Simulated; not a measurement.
# Pt4Au8, PBE: a self-consistent calculation at fixed positions

Program: an electronic-structure code (development build), plane waves with its own PAW datasets. The cell is a known structure type with other elements put in, then strained and with its atoms displaced. It was generated, and needn't be a real material.

## Input

Lengths are in Å, energies in eV and positions fractional. Keys for the starting density, mixing and convergence are left out.

```yaml
crystal:
  lattice:
    - [6.027115, 0.091283, -0.02386]
    - [0.091283, 5.701994, -0.018931]
    - [-0.02386, -0.018931, 5.868562]
  atoms:
    - { symbol: Pt, position: [0.004299, 0.001075, 0.00154] }
    - { symbol: Pt, position: [0.493685, 0.000931, 0.502613] }
    - { symbol: Pt, position: [0.499349, 0.494803, 0.000514] }
    - { symbol: Pt, position: [0.000264, 0.497006, 0.49957] }
    - { symbol: Au, position: [0.383834, 0.381348, 0.372019] }
    - { symbol: Au, position: [0.120796, 0.618514, 0.880604] }
    - { symbol: Au, position: [0.876302, 0.12244, 0.623838] }
    - { symbol: Au, position: [0.621737, 0.872242, 0.124092] }
    - { symbol: Au, position: [0.623709, 0.615657, 0.617305] }
    - { symbol: Au, position: [0.877585, 0.373033, 0.119658] }
    - { symbol: Au, position: [0.123737, 0.878506, 0.379406] }
    - { symbol: Au, position: [0.375854, 0.114851, 0.883298] }
kpoints:
  mp_grid: { grid: [3, 3, 3], shift: [0.0, 0.5, 0.0] }
magnetization:
  spin_polarized: false
scf:
  occupations: { method: fermi_dirac }
  lower_state_search: "off"
hamiltonian:
  pseudopotentials: { kind: paw }
  xc: pbe
basis:
  ecutwfc: 420
```

## Result

- Free energy: -155273.0085 eV per cell, -12939.4174 eV per atom (its zero depends on the PAW datasets)
- Energy extrapolated to zero smearing: -155272.8765 eV per cell
- Valence electrons: 224
- k-points at the start of the run: 14
- Spin: not polarised

Electrons near each atom are the smooth valence density's integral over a sphere (radii in Å: Pt 1.40, Au 1.40). The spheres may overlap, only waves up to 11 Å⁻¹ are summed, and the values aren't ionic charges.

| Atom | Electrons |
|---|---|
| Pt 1 | 17.70 |
| Pt 2 | 17.63 |
| Pt 3 | 17.66 |
| Pt 4 | 17.60 |
| Au 5 | 18.32 |
| Au 6 | 18.27 |
| Au 7 | 18.24 |
| Au 8 | 18.24 |
| Au 9 | 18.26 |
| Au 10 | 18.31 |
| Au 11 | 18.27 |
| Au 12 | 18.30 |

Long-wave Fourier components of the smooth valence density, as its integral over the cell times exp(-iG·r), in electrons:

| h k l | d, Å | Re | Im |
|---|---|---|---|
| 1 0 0 | 6.025 | -0.34 | -0.62 |
| 0 0 1 | 5.868 | 0.71 | -1.11 |
| 0 1 0 | 5.700 | -0.46 | -0.95 |
| 1 0 -1 | 4.220 | 0.81 | -2.09 |
| 1 1 0 | 4.206 | 1.35 | -2.22 |
| 1 0 1 | 4.187 | 0.11 | 0.25 |
| 0 1 -1 | 4.102 | 0.08 | -1.21 |
| 1 -1 0 | 4.078 | -0.26 | -1.29 |
| 0 1 1 | 4.076 | 0.81 | -0.18 |
| 1 1 -1 | 3.435 | 8.45 | 0.98 |
| 1 1 1 | 3.402 | 8.95 | -0.13 |
| 1 -1 -1 | 3.350 | 9.25 | 2.07 |
| 1 -1 1 | 3.347 | 9.62 | -1.00 |
| 2 0 0 | 3.012 | 47.0 | 0.27 |

This state isn't known to be the ground state.
